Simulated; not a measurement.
# Ba3Cd2Sb4, PBE with spin-orbit coupling: a self-consistent calculation at fixed positions

Program: an electronic-structure code (development build), plane waves with its own PAW datasets. The cell is strained, with displaced atoms. It was generated, and needn't be a real material.

## Input

Lengths are in Å, energies in eV and positions fractional. Keys for the starting density, mixing and convergence are left out.

```yaml
crystal:
  lattice:
    - [0.016644, 4.892552, 0.027543]
    - [8.882101, -2.415784, 0.125675]
    - [2.784879, -0.030319, -7.090724]
  atoms:
    - { symbol: Ba, position: [0.176448, 0.297822, 0.376176] }
    - { symbol: Ba, position: [0.806022, 0.72221, 0.618031] }
    - { symbol: Ba, position: [0.954904, 0.017716, 0.016951] }
    - { symbol: Cd, position: [0.372045, 0.667335, 0.947245] }
    - { symbol: Cd, position: [0.782845, 0.360393, 0.007796] }
    - { symbol: Sb, position: [0.229798, 0.437913, 0.7539] }
    - { symbol: Sb, position: [0.786191, 0.572975, 0.229673] }
    - { symbol: Sb, position: [0.407721, 0.936015, 0.743972] }
    - { symbol: Sb, position: [0.503994, 0.013825, 0.307806] }
kpoints:
  mp_grid: { grid: [4, 2, 3], shift: [0.0, 0.5, 0.5] }
magnetization:
  noncollinear: true
  spin_orbit: true
scf:
  occupations: { method: fermi_dirac, width: 0.038 }
hamiltonian:
  pseudopotentials: { kind: paw_fr }
  xc: pbe
basis:
  ecutwfc: 420
```

## Result

- Free energy: -60329.5998 eV per cell, -6703.2889 eV per atom (its zero depends on the PAW datasets)
- Energy extrapolated to zero smearing: -60329.5950 eV per cell
- Valence electrons: 130
- k-points at the start of the run: 12
- Spin: spinor wavefunctions, with every site's spin moment under 0.01 μB

Electrons near each atom are the smooth valence density's integral over a sphere (radii in Å: Ba 1.40, Cd 1.40, Sb 1.40). The spheres may overlap, only waves up to 11 Å⁻¹ are summed, and the values aren't ionic charges.

| Atom | Electrons |
|---|---|
| Ba 1 | 7.38 |
| Ba 2 | 7.42 |
| Ba 3 | 7.41 |
| Cd 4 | 18.94 |
| Cd 5 | 18.75 |
| Sb 6 | 13.20 |
| Sb 7 | 13.13 |
| Sb 8 | 13.30 |
| Sb 9 | 13.13 |

Long-wave Fourier components of the smooth valence density, as its integral over the cell times exp(-iG·r), in electrons:

| h k l | d, Å | Re | Im |
|---|---|---|---|
| 0 1 0 | 8.326 | -15.6 | 6.30 |
| 0 0 1 | 7.133 | 29.0 | 5.01 |
| 0 1 1 | 6.702 | -28.5 | -2.54 |
| 1 0 0 | 4.707 | -15.1 | -0.07 |
| 1 -1 0 | 4.681 | -21.8 | 8.76 |
| 0 1 -1 | 4.668 | -7.22 | 3.45 |
| 0 2 1 | 4.314 | -19.6 | -4.75 |
| 0 2 0 | 4.163 | 18.2 | 7.08 |
| 1 -1 -1 | 4.126 | 6.07 | 8.65 |
| 1 0 1 | 4.099 | 25.5 | 2.42 |
| 0 1 2 | 3.796 | -7.54 | -2.50 |
| 1 0 -1 | 3.778 | -25.7 | 11.3 |
| 1 -1 1 | 3.731 | -34.0 | 6.20 |
| 1 1 0 | 3.689 | -8.19 | -21.1 |

This state isn't known to be the ground state.
